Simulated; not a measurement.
# B2O6Li2Cd2, PBE: a self-consistent calculation at fixed positions

Program: an electronic-structure code (development build), plane waves with its own PAW datasets. The cell is strained, with displaced atoms. It was generated, and needn't be a real material.

## Input

Lengths are in Å, energies in eV and positions fractional. Keys for the starting density, mixing and convergence are left out.

```yaml
crystal:
  lattice:
    - [2.002273, 4.081436, 2.652821]
    - [6.195117, 0.02016, -0.056269]
    - [0.015316, 0.120199, -5.325409]
  atoms:
    - { symbol: B, position: [0.19192, 0.749646, 0.908864] }
    - { symbol: B, position: [0.810231, 0.283774, 0.085422] }
    - { symbol: O, position: [0.381126, 0.821995, 0.869342] }
    - { symbol: O, position: [0.645996, 0.181462, 0.165401] }
    - { symbol: O, position: [0.285845, 0.691747, 0.225799] }
    - { symbol: O, position: [0.744748, 0.294842, 0.776408] }
    - { symbol: Li, position: [0.454239, 0.337356, 0.38172] }
    - { symbol: Li, position: [0.524882, 0.663689, 0.603471] }
    - { symbol: Cd, position: [0.151654, 0.228234, 0.757273] }
    - { symbol: Cd, position: [0.829124, 0.786978, 0.228627] }
    - { symbol: O, position: [0.023944, 0.316255, 0.27756] }
    - { symbol: O, position: [0.929854, 0.703486, 0.706619] }
kpoints:
  mp_grid: { grid: [4, 3, 4], shift: [0.0, 0.0, 0.0] }
magnetization:
  spin_polarized: false
scf:
  occupations: { method: fermi_dirac }
  lower_state_search: "off"
hamiltonian:
  pseudopotentials: { kind: paw }
  xc: pbe
basis:
  ecutwfc: 420
```

## Result

- Free energy: -20641.5346 eV per cell, -1720.1279 eV per atom (its zero depends on the PAW datasets)
- Energy extrapolated to zero smearing: -20641.5346 eV per cell
- Valence electrons: 88
- k-points at the start of the run: 26
- Spin: not polarised

Electrons near each atom are the smooth valence density's integral over a sphere (radii in Å: B 1.15, O 0.95, Li 1.40, Cd 1.40). The spheres may overlap, only waves up to 11 Å⁻¹ are summed, and the values aren't ionic charges.

| Atom | Electrons |
|---|---|
| B 1 | 4.91 |
| B 2 | 5.60 |
| O 3 | 5.92 |
| O 4 | 5.80 |
| O 5 | 5.78 |
| O 6 | 5.80 |
| Li 7 | 3.73 |
| Li 8 | 3.88 |
| Cd 9 | 18.72 |
| Cd 10 | 18.73 |
| O 11 | 6.03 |
| O 12 | 5.77 |

Long-wave Fourier components of the smooth valence density, as its integral over the cell times exp(-iG·r), in electrons:

| h k l | d, Å | Re | Im |
|---|---|---|---|
| 0 1 0 | 5.565 | 0.67 | -0.21 |
| 0 0 1 | 4.519 | 8.33 | -0.87 |
| 1 0 -1 | 4.436 | -22.1 | -1.46 |
| 1 1 0 | 4.360 | -11.1 | -2.02 |
| 1 0 0 | 4.134 | 15.3 | 2.97 |
| 0 1 1 | 4.015 | 24.1 | 1.02 |
| 1 1 -1 | 3.949 | -19.7 | 0.57 |
| 0 1 -1 | 3.155 | -12.8 | 1.48 |
| 1 -1 -1 | 3.130 | -7.71 | -0.22 |
| 1 2 0 | 2.998 | -20.6 | 0.17 |
| 1 -1 0 | 2.784 | 7.74 | 4.19 |
| 0 2 0 | 2.782 | -46.2 | 3.10 |
| 1 1 1 | 2.682 | 22.7 | -1.65 |
| 0 2 1 | 2.676 | 1.19 | 0.21 |

This state isn't known to be the ground state.
